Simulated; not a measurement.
# F11NaZrHfAg, a composed functional: a self-consistent calculation at fixed positions

Program: an electronic-structure code (development build), plane waves with its own PAW datasets. The cell is a crystal's, with a point defect. It was generated, and needn't be a real material.

## Input

Lengths are in Å, energies in eV and positions fractional. Keys for the starting density, mixing and convergence are left out.

```yaml
crystal:
  lattice:
    - [7.93787, -0.002448, 0.02561]
    - [-0.669739, 5.725656, -0.011765]
    - [-2.16314, -1.913061, 5.112712]
  atoms:
    - { symbol: F, position: [0.341887, 0.714312, 0.590957] }
    - { symbol: F, position: [0.652841, 0.289633, 0.415825] }
    - { symbol: F, position: [0.009556, 0.334459, 0.340178] }
    - { symbol: F, position: [0.993113, 0.667409, 0.650088] }
    - { symbol: Na, position: [0.003232, 0.003944, 0.003553] }
    - { symbol: F, position: [0.501634, 0.513032, 0.015212] }
    - { symbol: F, position: [0.31631, 0.208736, 0.521246] }
    - { symbol: F, position: [0.679185, 0.789619, 0.467547] }
    - { symbol: Zr, position: [0.239901, 0.497783, 0.742319] }
    - { symbol: Hf, position: [0.778245, 0.499346, 0.271541] }
    - { symbol: F, position: [0.10481, 0.245539, 0.82096] }
    - { symbol: F, position: [0.886169, 0.743172, 0.141654] }
    - { symbol: F, position: [0.719214, 0.215111, 0.934128] }
    - { symbol: F, position: [0.29991, 0.803833, 0.091482] }
    - { symbol: Ag, position: [0.481602, 0.980065, 0.476531] }
kpoints:
  mp_grid: { grid: [3, 4, 4], shift: [0.0, 0.0, 0.5] }
magnetization:
  spin_polarized: false
scf:
  occupations: { method: cold, width: 0.022 }
  lower_state_search: "off"
hamiltonian:
  pseudopotentials: { kind: paw }
  xc: { exchange: r2scan, correlation: pbesol }
basis:
  ecutwfc: 500
```

## Result

- Free energy: -37992.1786 eV per cell, -2532.8119 eV per atom (its zero depends on the PAW datasets)
- Energy extrapolated to zero smearing: -37992.1786 eV per cell
- Valence electrons: 143
- k-points at the start of the run: 24
- Spin: not polarised

Electrons near each atom are the smooth valence density's integral over a sphere (radii in Å: F 0.96, Na 1.40, Zr 1.40, Hf 1.40, Ag 1.40). The spheres may overlap, only waves up to 11 Å⁻¹ are summed, and the values aren't ionic charges.

| Atom | Electrons |
|---|---|
| F 1 | 6.79 |
| F 2 | 6.77 |
| F 3 | 6.80 |
| F 4 | 6.80 |
| Na 5 | 8.32 |
| F 6 | 6.80 |
| F 7 | 6.78 |
| F 8 | 6.76 |
| Zr 9 | 10.14 |
| Hf 10 | 24.09 |
| F 11 | 6.78 |
| F 12 | 6.77 |
| F 13 | 6.76 |
| F 14 | 6.77 |
| Ag 15 | 18.05 |

Long-wave Fourier components of the smooth valence density, as its integral over the cell times exp(-iG·r), in electrons:

| h k l | d, Å | Re | Im |
|---|---|---|---|
| 1 0 0 | 7.162 | -3.51 | 11.4 |
| 0 1 0 | 5.360 | -16.3 | 2.01 |
| 1 0 -1 | 5.355 | -14.6 | 0.19 |
| 0 0 1 | 5.116 | -17.8 | -16.6 |
| 1 -1 0 | 4.910 | -15.4 | -12.2 |
| 0 1 -1 | 4.595 | -8.12 | -11.8 |
| 1 1 -1 | 4.194 | 69.1 | -0.20 |
| 1 1 0 | 3.860 | -9.12 | -18.3 |
| 2 0 -1 | 3.765 | -13.4 | -10.9 |
| 1 -1 1 | 3.607 | -6.16 | 7.35 |
| 2 0 0 | 3.581 | -6.29 | 9.33 |
| 1 0 1 | 3.524 | 52.5 | 1.75 |
| 1 -1 -1 | 3.481 | 48.5 | -3.10 |
| 2 -1 0 | 3.387 | 48.8 | -4.40 |

This state isn't known to be the ground state.
